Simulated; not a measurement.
# O4Bi2IEr, LDA: a self-consistent calculation at fixed positions

Program: an electronic-structure code (development build), plane waves with its own PAW datasets. The cell is strained, with displaced atoms. It was generated, and needn't be a real material.

## Input

Lengths are in Å, energies in eV and positions fractional. Keys for the starting density, mixing and convergence are left out.

```yaml
crystal:
  lattice:
    - [3.868957, -0.062911, 0.046105]
    - [-0.062911, 4.070886, 0.021498]
    - [0.113246, 0.052805, 9.38808]
  atoms:
    - { symbol: O, position: [0.011256, 0.49873, 0.14736] }
    - { symbol: O, position: [0.472107, 0.070782, 0.139919] }
    - { symbol: O, position: [0.008898, 0.516784, 0.879284] }
    - { symbol: O, position: [0.539477, 0.036495, 0.878499] }
    - { symbol: Bi, position: [0.522411, 0.551243, 0.246432] }
    - { symbol: Bi, position: [0.539885, 0.491403, 0.739549] }
    - { symbol: I, position: [0.043177, 0.910677, 0.501925] }
    - { symbol: Er, position: [0.050519, 0.018609, 0.001157] }
kpoints:
  mp_grid: { grid: [5, 5, 2], shift: [0.0, 0.0, 0.5] }
magnetization:
  spin_polarized: false
scf:
  occupations: { method: fermi_dirac }
  lower_state_search: "off"
hamiltonian:
  pseudopotentials: { kind: paw }
  xc: lda
basis:
  ecutwfc: 420
```

## Result

- Free energy: -45613.5330 eV per cell, -5701.6916 eV per atom (its zero depends on the PAW datasets)
- Energy extrapolated to zero smearing: -45613.2175 eV per cell
- Valence electrons: 93
- k-points at the start of the run: 25
- Spin: not polarised

Electrons near each atom are the smooth valence density's integral over a sphere (radii in Å: O 0.95, Bi 1.40, I 1.40, Er 1.40). The spheres may overlap, only waves up to 11 Å⁻¹ are summed, and the values aren't ionic charges.

| Atom | Electrons |
|---|---|
| O 1 | 5.67 |
| O 2 | 5.66 |
| O 3 | 5.60 |
| O 4 | 5.62 |
| Bi 5 | 12.83 |
| Bi 6 | 12.63 |
| I 7 | 15.11 |
| Er 8 | 20.18 |

Long-wave Fourier components of the smooth valence density, as its integral over the cell times exp(-iG·r), in electrons:

| h k l | d, Å | Re | Im |
|---|---|---|---|
| 0 0 1 | 9.386 | 20.0 | -1.11 |
| 0 0 2 | 4.693 | 7.56 | -2.18 |
| 0 1 0 | 4.069 | 7.32 | 4.46 |
| 1 0 0 | 3.867 | 8.73 | -4.99 |
| 0 1 1 | 3.749 | 8.62 | -10.1 |
| 0 1 -1 | 3.718 | 4.35 | -10.1 |
| 1 0 1 | 3.606 | 1.94 | -1.97 |
| 1 0 -1 | 3.545 | 7.11 | -2.23 |
| 0 0 3 | 3.128 | -8.87 | 3.40 |
| 0 1 2 | 3.092 | 38.3 | 3.19 |
| 0 1 -2 | 3.057 | 40.5 | 0.80 |
| 1 0 2 | 3.020 | 36.9 | -8.96 |
| 1 0 -2 | 2.949 | 39.6 | -10.8 |
| 1 -1 0 | 2.849 | 18.0 | -13.1 |

This state isn't known to be the ground state.
